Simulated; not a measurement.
# Gd3NIn, a composed functional: a self-consistent calculation at fixed positions

Program: an electronic-structure code (development build), plane waves with its own PAW datasets. The cell matches entry 1533897 of the Crystallography Open Database, at 1.044 times its volume per atom.

## Input

Lengths are in Å, energies in eV and positions fractional. Keys for the starting density, mixing and convergence are left out.

```yaml
crystal:
  lattice:
    - [4.933413, 0.0, 0.0]
    - [0.0, 4.933413, 0.0]
    - [0.0, 0.0, 4.933413]
  atoms:
    - { symbol: Gd, position: [0.5, 0.5, 0.0], spin: 7.0 }
    - { symbol: Gd, position: [0.0, 0.5, 0.5], spin: 7.0 }
    - { symbol: Gd, position: [0.5, 0.0, 0.5], spin: 7.0 }
    - { symbol: "N", position: [0.5, 0.5, 0.5], spin: 0.0 }
    - { symbol: In, position: [0.0, 0.0, 0.0], spin: 0.0 }
kpoints:
  mp_grid: { grid: [4, 4, 4], shift: [0, 0, 0] }
magnetization:
  spin_polarized: true
scf:
  occupations: { method: gaussian, width: 0.0302 }
hamiltonian:
  pseudopotentials: { kind: paw }
  xc:
    exchange: pbe
    correlation: pbe
    exx: { coeff: 0.49, omega: 0.138 }
basis:
  ecutwfc: 420
```

## Result

- Free energy: -34007.6871 eV per cell, -6801.5374 eV per atom (its zero depends on the PAW datasets)
- Energy extrapolated to zero smearing: -34007.6866 eV per cell
- Valence electrons: 72
- k-points at the start of the run: 10
- Spin: collinear
- Total spin moment of the cell: about 21.8 μB

Electrons near each atom are the smooth valence density's integral over a sphere (radii in Å: Gd 1.40, N 1.02, In 1.40). The spheres may overlap, only waves up to 11 Å⁻¹ are summed, and the values aren't ionic charges. The spin moments are the program's own, from other spheres that don't overlap.

| Atom | Electrons | Spin moment, μB |
|---|---|---|
| Gd 1 | 15.66 | 7.06 |
| Gd 2 | 15.66 | 7.06 |
| Gd 3 | 15.65 | 7.05 |
| N 4 | 4.88 | -0.21 |
| In 5 | 11.51 | -0.17 |

Long-wave Fourier components of the smooth valence density, as its integral over the cell times exp(-iG·r), in electrons:

| h k l | d, Å | Re | Im |
|---|---|---|---|
| 0 0 1 | 4.933 | -8.08 | 0.00 |
| 0 1 0 | 4.933 | -8.10 | 0.00 |
| 1 0 0 | 4.933 | -8.08 | 0.00 |
| 0 1 1 | 3.488 | 0.88 | 0.00 |
| 0 1 -1 | 3.488 | 0.88 | 0.00 |
| 1 0 1 | 3.488 | 0.88 | 0.00 |
| 1 0 -1 | 3.488 | 0.88 | 0.00 |
| 1 1 0 | 3.488 | 0.88 | 0.00 |
| 1 -1 0 | 3.488 | 0.88 | 0.00 |
| 1 1 1 | 2.848 | 33.4 | 0.00 |
| 1 1 -1 | 2.848 | 33.4 | 0.00 |
| 1 -1 1 | 2.848 | 33.4 | 0.00 |
| 1 -1 -1 | 2.848 | 33.4 | 0.00 |
| 0 0 2 | 2.467 | 34.8 | 0.00 |

This state isn't known to be the ground state.
